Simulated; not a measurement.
# Cs2Co2Cl6, r2SCAN: a self-consistent calculation at fixed positions

Program: an electronic-structure code (development build), plane waves with its own PAW datasets. The cell is a slab in vacuum. It was generated, and needn't be a real material.

## Input

Lengths are in Å, energies in eV and positions fractional. Keys for the starting density, mixing and convergence are left out.

```yaml
crystal:
  lattice:
    - [6.012765, 0.0, 0.0]
    - [0.002308, -7.046273, 0.0]
    - [0.0, 0.0, 22.5124101]
  atoms:
    - { symbol: Cs, position: [0.729104, 0.509028, 0.45733969] }
    - { symbol: Cs, position: [0.226329, 0.959995, 0.56620845] }
    - { symbol: Co, position: [0.994776, 0.97699, 0.37756953] }
    - { symbol: Co, position: [0.487848, 0.980189, 0.39530977] }
    - { symbol: Cl, position: [0.256462, 0.74373, 0.42575973] }
    - { symbol: Cl, position: [0.758063, 0.006006, 0.47479149] }
    - { symbol: Cl, position: [0.238019, 0.129389, 0.40989584] }
    - { symbol: Cl, position: [0.700767, 0.714732, 0.62243048] }
    - { symbol: Cl, position: [0.19645, 0.487434, 0.56666996] }
    - { symbol: Cl, position: [0.739489, 0.248773, 0.61699035] }
kpoints:
  mp_grid: { grid: [3, 3, 1], shift: [0.5, 0.5, 0.0] }
magnetization:
  spin_polarized: false
scf:
  occupations: { method: fermi_dirac, width: 0.1055 }
  lower_state_search: "off"
hamiltonian:
  pseudopotentials: { kind: paw }
  xc: r2scan
efield:
  axis: 3
  dipole_correction: true
basis:
  ecutwfc: 500
```

## Result

- Free energy: -28138.7542 eV per cell, -2813.8754 eV per atom (its zero depends on the PAW datasets)
- Energy extrapolated to zero smearing: -28138.4995 eV per cell
- Valence electrons: 94
- k-points at the start of the run: 5
- Spin: not polarised

Electrons near each atom are the smooth valence density's integral over a sphere (radii in Å: Cs 1.40, Co 1.39, Cl 1.28). The spheres may overlap, only waves up to 11 Å⁻¹ are summed, and the values aren't ionic charges.

| Atom | Electrons |
|---|---|
| Cs 1 | 6.67 |
| Cs 2 | 6.68 |
| Co 3 | 16.57 |
| Co 4 | 17.00 |
| Cl 5 | 6.24 |
| Cl 6 | 6.16 |
| Cl 7 | 6.86 |
| Cl 8 | 5.97 |
| Cl 9 | 6.06 |
| Cl 10 | 5.96 |

Long-wave Fourier components of the smooth valence density, as its integral over the cell times exp(-iG·r), in electrons:

| h k l | d, Å | Re | Im |
|---|---|---|---|
| 0 0 1 | 22.512 | -77.3 | -16.3 |
| 0 0 2 | 11.256 | 35.7 | 25.6 |
| 0 0 3 | 7.504 | 9.80 | -24.3 |
| 0 1 0 | 7.046 | 33.8 | 7.20 |
| 0 1 1 | 6.725 | -23.2 | -28.5 |
| 0 1 -1 | 6.725 | -28.4 | 16.6 |
| 1 0 0 | 6.013 | 0.39 | -0.69 |
| 0 1 2 | 5.973 | 1.87 | 36.2 |
| 0 1 -2 | 5.973 | 10.6 | -30.6 |
| 1 0 1 | 5.809 | -6.26 | -0.15 |
| 1 0 -1 | 5.809 | 7.01 | 2.98 |
| 0 0 4 | 5.628 | -39.0 | 13.7 |
| 1 0 2 | 5.303 | 6.26 | -2.04 |
| 1 0 -2 | 5.303 | -9.98 | -2.86 |

This state isn't known to be the ground state.
